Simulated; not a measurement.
# Ce4Co2Si6, r2SCAN: a self-consistent calculation at fixed positions

Program: an electronic-structure code (development build), plane waves with its own PAW datasets. The cell is strained, with displaced atoms. It was generated, and needn't be a real material.

## Input

Lengths are in Å, energies in eV and positions fractional. Keys for the starting density, mixing and convergence are left out.

```yaml
crystal:
  lattice:
    - [8.293243, -0.020999, 0.014745]
    - [-4.164807, 7.201206, -0.000326]
    - [0.007636, 0.004214, 4.292528]
  atoms:
    - { symbol: Ce, position: [0.994297, 0.004598, 0.009627] }
    - { symbol: Ce, position: [0.492327, 0.979401, 0.005381] }
    - { symbol: Ce, position: [0.508973, 0.507253, 0.031614] }
    - { symbol: Ce, position: [0.009195, 0.514115, 0.016666] }
    - { symbol: Co, position: [0.337423, 0.657446, 0.52088] }
    - { symbol: Co, position: [0.659416, 0.335148, 0.4927] }
    - { symbol: Si, position: [0.178684, 0.340934, 0.485336] }
    - { symbol: Si, position: [0.815716, 0.179672, 0.519407] }
    - { symbol: Si, position: [0.667941, 0.822812, 0.487738] }
    - { symbol: Si, position: [0.81927, 0.644096, 0.511174] }
    - { symbol: Si, position: [0.179327, 0.850808, 0.470907] }
    - { symbol: Si, position: [0.332271, 0.161735, 0.51293] }
kpoints:
  mp_grid: { grid: [3, 3, 4], shift: [0.0, 0.0, 0.5] }
magnetization:
  spin_polarized: false
scf:
  occupations: { method: gaussian, width: 0.2709 }
  lower_state_search: standard
hamiltonian:
  pseudopotentials: { kind: paw }
  xc: r2scan
basis:
  ecutwfc: 500
```

## Result

- Free energy: -40463.6254 eV per cell, -3371.9688 eV per atom (its zero depends on the PAW datasets)
- Energy extrapolated to zero smearing: -40463.2809 eV per cell
- Valence electrons: 106
- k-points at the start of the run: 18
- Spin: not polarised

Electrons near each atom are the smooth valence density's integral over a sphere (radii in Å: Ce 1.40, Co 1.39, Si 1.40). The spheres may overlap, only waves up to 11 Å⁻¹ are summed, and the values aren't ionic charges.

| Atom | Electrons |
|---|---|
| Ce 1 | 9.24 |
| Ce 2 | 9.25 |
| Ce 3 | 9.27 |
| Ce 4 | 9.23 |
| Co 5 | 16.76 |
| Co 6 | 16.91 |
| Si 7 | 3.45 |
| Si 8 | 3.38 |
| Si 9 | 3.48 |
| Si 10 | 3.53 |
| Si 11 | 3.49 |
| Si 12 | 3.58 |

Long-wave Fourier components of the smooth valence density, as its integral over the cell times exp(-iG·r), in electrons:

| h k l | d, Å | Re | Im |
|---|---|---|---|
| 1 -1 0 | 7.200 | -11.2 | 0.52 |
| 0 1 0 | 7.191 | -14.4 | 1.59 |
| 1 0 0 | 7.168 | -14.8 | -0.23 |
| 0 0 1 | 4.293 | -13.5 | -1.84 |
| 1 -2 0 | 4.159 | 24.8 | 0.71 |
| 2 -1 0 | 4.147 | 24.7 | 0.56 |
| 1 1 0 | 4.141 | 24.9 | -0.71 |
| 1 -1 1 | 3.690 | 8.34 | -0.31 |
| 1 0 1 | 3.689 | 15.2 | -0.33 |
| 0 1 1 | 3.689 | 11.9 | 2.59 |
| 1 -1 -1 | 3.684 | 12.7 | 2.20 |
| 0 1 -1 | 3.683 | 14.8 | 1.51 |
| 1 0 -1 | 3.676 | 12.0 | 0.21 |
| 2 -2 0 | 3.600 | 2.06 | 0.57 |

This state isn't known to be the ground state.
